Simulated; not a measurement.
# Ta2Ba2Te6Y2, a composed functional: a self-consistent calculation at fixed positions

Program: an electronic-structure code (development build), plane waves with its own PAW datasets. The cell is a known structure type with other elements put in, at an estimated volume. It was generated, and needn't be a real material.

## Input

Lengths are in Å, energies in eV and positions fractional. Keys for the starting density, mixing and convergence are left out.

```yaml
crystal:
  lattice:
    - [4.425473, 0.0, 0.0]
    - [2.212736, -7.393888, 0.0]
    - [0.0, 0.0, -11.349764]
  atoms:
    - { symbol: Ta, position: [0.4673, 0.0654, 0.75] }
    - { symbol: Ta, position: [0.5327, 0.9346, 0.25] }
    - { symbol: Ba, position: [0.74997, 0.50006, 0.75] }
    - { symbol: Ba, position: [0.25003, 0.49994, 0.25] }
    - { symbol: Te, position: [0.3622, 0.2756, 0.94085] }
    - { symbol: Te, position: [0.6378, 0.7244, 0.44085] }
    - { symbol: Te, position: [0.6378, 0.7244, 0.05915] }
    - { symbol: Te, position: [0.3622, 0.2756, 0.55915] }
    - { symbol: "Y", position: [0.0, 0.0, 0.0] }
    - { symbol: "Y", position: [0.0, 0.0, 0.5] }
    - { symbol: Te, position: [0.07094, 0.85812, 0.75] }
    - { symbol: Te, position: [0.92906, 0.14188, 0.25] }
kpoints:
  mp_grid: { grid: [4, 3, 2], shift: [0.5, 0.0, 0.5] }
magnetization:
  spin_polarized: false
scf:
  occupations: { method: gaussian, width: 0.0487 }
  lower_state_search: "off"
hamiltonian:
  pseudopotentials: { kind: paw }
  xc: { exchange: { slater: 0.61, rpbe: 0.39 }, correlation: lyp }
basis:
  ecutwfc: 420
```

## Result

- Free energy: -79683.5875 eV per cell, -6640.2990 eV per atom (its zero depends on the PAW datasets)
- Energy extrapolated to zero smearing: -79683.5850 eV per cell
- Valence electrons: 164
- k-points at the start of the run: 6
- Spin: not polarised

Electrons near each atom are the smooth valence density's integral over a sphere (radii in Å: Ta 1.40, Ba 1.40, Te 1.40, Y 1.40). The spheres may overlap, only waves up to 11 Å⁻¹ are summed, and the values aren't ionic charges.

| Atom | Electrons |
|---|---|
| Ta 1 | 11.26 |
| Ta 2 | 11.26 |
| Ba 3 | 7.36 |
| Ba 4 | 7.36 |
| Te 5 | 14.27 |
| Te 6 | 14.27 |
| Te 7 | 14.27 |
| Te 8 | 14.27 |
| Y 9 | 8.92 |
| Y 10 | 8.92 |
| Te 11 | 14.36 |
| Te 12 | 14.36 |

Long-wave Fourier components of the smooth valence density, as its integral over the cell times exp(-iG·r), in electrons:

| h k l | d, Å | Re | Im |
|---|---|---|---|
| 0 1 0 | 7.394 | 32.7 | 0.00 |
| 0 1 1 | 6.195 | 7.04 | 0.00 |
| 0 1 -1 | 6.195 | -7.04 | 0.00 |
| 0 0 2 | 5.675 | -5.14 | 0.00 |
| 0 1 2 | 4.502 | -11.8 | 0.00 |
| 0 1 -2 | 4.502 | -11.8 | 0.00 |
| 1 0 0 | 4.240 | -12.7 | 0.00 |
| 1 1 0 | 4.240 | -12.7 | 0.00 |
| 1 0 1 | 3.972 | 16.1 | 0.00 |
| 1 0 -1 | 3.972 | -16.1 | 0.00 |
| 1 1 1 | 3.972 | -16.1 | 0.00 |
| 1 1 -1 | 3.972 | 16.1 | 0.00 |
| 0 2 0 | 3.697 | -13.4 | 0.00 |
| 0 2 1 | 3.515 | -14.4 | 0.00 |

This state isn't known to be the ground state.
